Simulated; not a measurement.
# Cu2S2Fe2O2, r2SCAN: a self-consistent calculation at fixed positions

Program: an electronic-structure code (development build), plane waves with its own PAW datasets. The cell matches entry 7129253 of the Crystallography Open Database, at 1.043 times its volume per atom.

## Input

Lengths are in Å, energies in eV and positions fractional. Keys for the starting density, mixing and convergence are left out.

```yaml
crystal:
  lattice:
    - [3.876054, 0.0, 0.0]
    - [0.0, 3.876054, 0.0]
    - [0.0, 0.0, 8.767494]
  atoms:
    - { symbol: Cu, position: [0.75, 0.25, 0.5] }
    - { symbol: Cu, position: [0.25, 0.75, 0.5] }
    - { symbol: S, position: [0.25, 0.25, 0.3442] }
    - { symbol: S, position: [0.75, 0.75, 0.6558] }
    - { symbol: Fe, position: [0.25, 0.75, 0.0] }
    - { symbol: Fe, position: [0.75, 0.25, 0.0] }
    - { symbol: O, position: [0.25, 0.25, 0.9256] }
    - { symbol: O, position: [0.75, 0.75, 0.0744] }
kpoints:
  mp_grid: { grid: [5, 5, 2], shift: [0.5, 0.5, 0.5] }
magnetization:
  spin_polarized: false
scf:
  occupations: { method: fermi_dirac, width: 0.0427 }
  lower_state_search: "off"
hamiltonian:
  pseudopotentials: { kind: paw }
  xc: r2scan
basis:
  ecutwfc: 500
```

## Result

- Free energy: -25177.6647 eV per cell, -3147.2081 eV per atom (its zero depends on the PAW datasets)
- Energy extrapolated to zero smearing: -25177.6294 eV per cell
- Valence electrons: 94
- k-points at the start of the run: 6
- Spin: not polarised

Electrons near each atom are the smooth valence density's integral over a sphere (radii in Å: Cu 1.40, S 1.32, Fe 1.40, O 0.95). The spheres may overlap, only waves up to 11 Å⁻¹ are summed, and the values aren't ionic charges.

| Atom | Electrons |
|---|---|
| Cu 1 | 18.62 |
| Cu 2 | 18.62 |
| S 3 | 5.30 |
| S 4 | 5.30 |
| Fe 5 | 15.57 |
| Fe 6 | 15.57 |
| O 7 | 5.60 |
| O 8 | 5.60 |

Long-wave Fourier components of the smooth valence density, as its integral over the cell times exp(-iG·r), in electrons:

| h k l | d, Å | Re | Im |
|---|---|---|---|
| 0 0 1 | 8.768 | -1.92 | 0.00 |
| 0 0 2 | 4.384 | 62.6 | 0.00 |
| 0 1 1 | 3.545 | -1.05 | 0.00 |
| 0 1 -1 | 3.545 | 1.05 | 0.00 |
| 1 0 1 | 3.545 | -1.05 | 0.00 |
| 1 0 -1 | 3.545 | 1.05 | 0.00 |
| 0 0 3 | 2.922 | -0.19 | 0.00 |
| 0 1 2 | 2.904 | 11.5 | 0.00 |
| 0 1 -2 | 2.904 | -11.5 | 0.00 |
| 1 0 2 | 2.904 | 11.5 | 0.00 |
| 1 0 -2 | 2.904 | -11.5 | 0.00 |
| 1 1 0 | 2.741 | 36.7 | 0.00 |
| 1 -1 0 | 2.741 | -36.7 | 0.00 |
| 1 1 1 | 2.616 | -11.2 | 0.00 |

This state isn't known to be the ground state.
